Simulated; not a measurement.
# Fe, PBE: a self-consistent calculation at fixed positions

Program: an electronic-structure code (development build), plane waves with its own PAW datasets. The system is an isolated atom, molecule or cluster in a periodic box.

## Input

Lengths are in Å, energies in eV and positions fractional. Keys for the starting density, mixing and convergence are left out.

```yaml
crystal:
  lattice:
    - [7.824387, 0.0, 0.0]
    - [0.0, 8.51277, 0.0]
    - [0.0, 0.0, 6.245772]
  atoms:
    - { symbol: Fe, position: [0.989629, 0.438703, 0.203224] }
kpoints:
  mp_grid: { grid: [1, 1, 1], shift: [0.0, 0.0, 0.0] }
magnetization:
  spin_polarized: false
scf:
  occupations: { method: fermi_dirac }
  lower_state_search: "off"
hamiltonian:
  pseudopotentials: { kind: paw }
  xc: pbe
basis:
  ecutwfc: 420
```

## Result

- Free energy: -4473.1308 eV per cell, -4473.1308 eV per atom (its zero depends on the PAW datasets)
- Energy extrapolated to zero smearing: -4472.7501 eV per cell
- Valence electrons: 16
- k-points at the start of the run: 1
- Spin: not polarised

Electrons near each atom are the smooth valence density's integral over a sphere (radii in Å: Fe 1.40). The spheres may overlap, only waves up to 11 Å⁻¹ are summed, and the values aren't ionic charges.

| Atom | Electrons |
|---|---|
| Fe 1 | 14.77 |

Long-wave Fourier components of the smooth valence density, as its integral over the cell times exp(-iG·r), in electrons:

| h k l | d, Å | Re | Im |
|---|---|---|---|
| 0 1 0 | 8.513 | -14.0 | -5.69 |
| 1 0 0 | 7.824 | 15.0 | 0.98 |
| 0 0 1 | 6.246 | 4.19 | -13.8 |
| 1 1 0 | 5.761 | -12.9 | -6.22 |
| 1 -1 0 | 5.761 | -13.6 | 4.50 |
| 0 1 1 | 5.036 | -8.69 | 10.8 |
| 0 1 -1 | 5.036 | 1.26 | -13.8 |
| 1 0 1 | 4.881 | 4.82 | -12.8 |
| 1 0 -1 | 4.881 | 3.11 | 13.4 |
| 0 2 0 | 4.256 | 9.51 | 9.22 |
| 1 1 1 | 4.234 | -8.93 | 9.69 |
| 1 1 -1 | 4.234 | 2.05 | -13.0 |
| 1 -1 1 | 4.234 | 0.34 | 13.2 |
| 1 -1 -1 | 4.234 | -7.59 | -10.8 |

This state isn't known to be the ground state.
